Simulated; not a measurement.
# C8K8, r2SCAN: a self-consistent calculation at fixed positions

Program: an electronic-structure code (development build), plane waves with its own PAW datasets. The cell matches entry 1521141 of the Crystallography Open Database, at 1.038 times its volume per atom.

## Input

Lengths are in Å, energies in eV and positions fractional. Keys for the starting density, mixing and convergence are left out.

```yaml
crystal:
  lattice:
    - [-3.83215637, 3.83215637, 7.35192794]
    - [3.83215637, -3.83215637, 7.35192794]
    - [3.83215637, 3.83215637, -7.35192794]
  atoms:
    - { symbol: C, position: [0.4307, 0.1807, 0.3614] }
    - { symbol: C, position: [0.1807, 0.3193, 0.75] }
    - { symbol: C, position: [0.3193, 0.0693, 0.1386] }
    - { symbol: C, position: [0.0693, 0.4307, 0.75] }
    - { symbol: C, position: [0.5693, 0.8193, 0.6386] }
    - { symbol: C, position: [0.8193, 0.6807, 0.25] }
    - { symbol: C, position: [0.6807, 0.9307, 0.8614] }
    - { symbol: C, position: [0.9307, 0.5693, 0.25] }
    - { symbol: K, position: [0.25, 0.4415, 0.1915] }
    - { symbol: K, position: [0.4415, 0.75, 0.1915] }
    - { symbol: K, position: [0.75, 0.0585, 0.3085] }
    - { symbol: K, position: [0.0585, 0.25, 0.3085] }
    - { symbol: K, position: [0.75, 0.5585, 0.8085] }
    - { symbol: K, position: [0.5585, 0.25, 0.8085] }
    - { symbol: K, position: [0.25, 0.9415, 0.6915] }
    - { symbol: K, position: [0.9415, 0.75, 0.6915] }
kpoints:
  mp_grid: { grid: [3, 3, 4], shift: [0.5, 0.5, 0.0] }
magnetization:
  spin_polarized: false
scf:
  occupations: { method: gaussian, width: 0.1642 }
  lower_state_search: "off"
hamiltonian:
  pseudopotentials: { kind: paw }
  xc: r2scan
basis:
  ecutwfc: 500
```

## Result

- Free energy: -14350.5537 eV per cell, -896.9096 eV per atom (its zero depends on the PAW datasets)
- Energy extrapolated to zero smearing: -14350.5537 eV per cell
- Valence electrons: 104
- k-points at the start of the run: 14
- Spin: not polarised

Electrons near each atom are the smooth valence density's integral over a sphere (radii in Å: C 1.06, K 1.40). The spheres may overlap, only waves up to 11 Å⁻¹ are summed, and the values aren't ionic charges.

| Atom | Electrons |
|---|---|
| C 1 | 4.30 |
| C 2 | 4.30 |
| C 3 | 4.30 |
| C 4 | 4.30 |
| C 5 | 4.30 |
| C 6 | 4.30 |
| C 7 | 4.30 |
| C 8 | 4.30 |
| K 9 | 7.83 |
| K 10 | 7.83 |
| K 11 | 7.83 |
| K 12 | 7.83 |
| K 13 | 7.83 |
| K 14 | 7.83 |
| K 15 | 7.83 |
| K 16 | 7.83 |

Long-wave Fourier components of the smooth valence density, as its integral over the cell times exp(-iG·r), in electrons:

| h k l | d, Å | Re | Im |
|---|---|---|---|
| 0 2 -1 | 4.362 | 23.3 | 0.00 |
| 1 1 0 | 4.362 | -23.3 | 0.00 |
| 1 1 -2 | 4.362 | 23.3 | 0.00 |
| 2 0 -1 | 4.362 | -23.3 | 0.00 |
| 1 -1 1 | 3.832 | 24.5 | 0.00 |
| 1 -1 -1 | 3.832 | -24.5 | 0.00 |
| 2 2 -2 | 3.676 | 23.6 | 0.00 |
| 0 2 0 | 3.398 | -5.81 | 0.00 |
| 0 2 -2 | 3.398 | -5.81 | 0.00 |
| 2 0 0 | 3.398 | -5.81 | 0.00 |
| 2 0 -2 | 3.398 | -5.81 | 0.00 |
| 0 1 1 | 3.338 | -11.1 | 0.00 |
| 0 1 -2 | 3.338 | -11.1 | 0.00 |
| 1 0 1 | 3.338 | -11.1 | 0.00 |

This state isn't known to be the ground state.
